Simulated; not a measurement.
# Cd2C4N4, PBE: a self-consistent calculation at fixed positions

Program: an electronic-structure code (development build), plane waves with its own PAW datasets. The cell matches entry 4124709 of the Crystallography Open Database, at 1.009 times its volume per atom.

## Input

Lengths are in Å, energies in eV and positions fractional. Keys for the starting density, mixing and convergence are left out.

```yaml
crystal:
  lattice:
    - [6.31986, 0.0, 0.0]
    - [0.0, 6.31986, 0.0]
    - [0.0, 0.0, 6.31986]
  atoms:
    - { symbol: Cd, position: [0.5, 0.5, 0.5] }
    - { symbol: C, position: [0.1923, 0.1923, 0.1923] }
    - { symbol: C, position: [0.1923, 0.8077, 0.8077] }
    - { symbol: C, position: [0.8077, 0.8077, 0.1923] }
    - { symbol: C, position: [0.8077, 0.1923, 0.8077] }
    - { symbol: Cd, position: [0.0, 0.0, 0.0] }
    - { symbol: "N", position: [0.2988, 0.2988, 0.2988] }
    - { symbol: "N", position: [0.2988, 0.7012, 0.7012] }
    - { symbol: "N", position: [0.7012, 0.7012, 0.2988] }
    - { symbol: "N", position: [0.7012, 0.2988, 0.7012] }
kpoints:
  mp_grid: { grid: [3, 3, 3], shift: [0.5, 0.5, 0.5] }
magnetization:
  spin_polarized: false
scf:
  occupations: { method: fermi_dirac }
  lower_state_search: "off"
hamiltonian:
  pseudopotentials: { kind: paw }
  xc: pbe
basis:
  ecutwfc: 420
```

## Result

- Free energy: -19044.8498 eV per cell, -1904.4850 eV per atom (its zero depends on the PAW datasets)
- Energy extrapolated to zero smearing: -19044.8498 eV per cell
- Valence electrons: 76
- k-points at the start of the run: 4
- Spin: not polarised

Electrons near each atom are the smooth valence density's integral over a sphere (radii in Å: Cd 1.40, C 1.06, N 1.02). The spheres may overlap, only waves up to 11 Å⁻¹ are summed, and the values aren't ionic charges.

| Atom | Electrons |
|---|---|
| Cd 1 | 18.74 |
| C 2 | 4.58 |
| C 3 | 4.58 |
| C 4 | 4.58 |
| C 5 | 4.58 |
| Cd 6 | 19.22 |
| N 7 | 5.31 |
| N 8 | 5.31 |
| N 9 | 5.31 |
| N 10 | 5.31 |

Long-wave Fourier components of the smooth valence density, as the integral over the cell of the density times exp(-iG·r), in electrons:

| h k l | d, Å | Re | Im |
|---|---|---|---|
| 0 0 1 | 6.320 | -0.47 | 0.00 |
| 0 1 0 | 6.320 | -0.47 | 0.00 |
| 1 0 0 | 6.320 | -0.47 | 0.00 |
| 0 1 1 | 4.469 | 35.7 | 0.00 |
| 0 1 -1 | 4.469 | 35.7 | 0.00 |
| 1 0 1 | 4.469 | 35.7 | 0.00 |
| 1 0 -1 | 4.469 | 35.7 | 0.00 |
| 1 1 0 | 4.469 | 35.7 | 0.00 |
| 1 -1 0 | 4.469 | 35.7 | 0.00 |
| 1 1 1 | 3.649 | 0.18 | 22.2 |
| 1 1 -1 | 3.649 | 0.18 | -22.2 |
| 1 -1 1 | 3.649 | 0.18 | -22.2 |
| 1 -1 -1 | 3.649 | 0.18 | 22.2 |
| 0 0 2 | 3.160 | 9.35 | 0.00 |

This state isn't known to be the ground state.
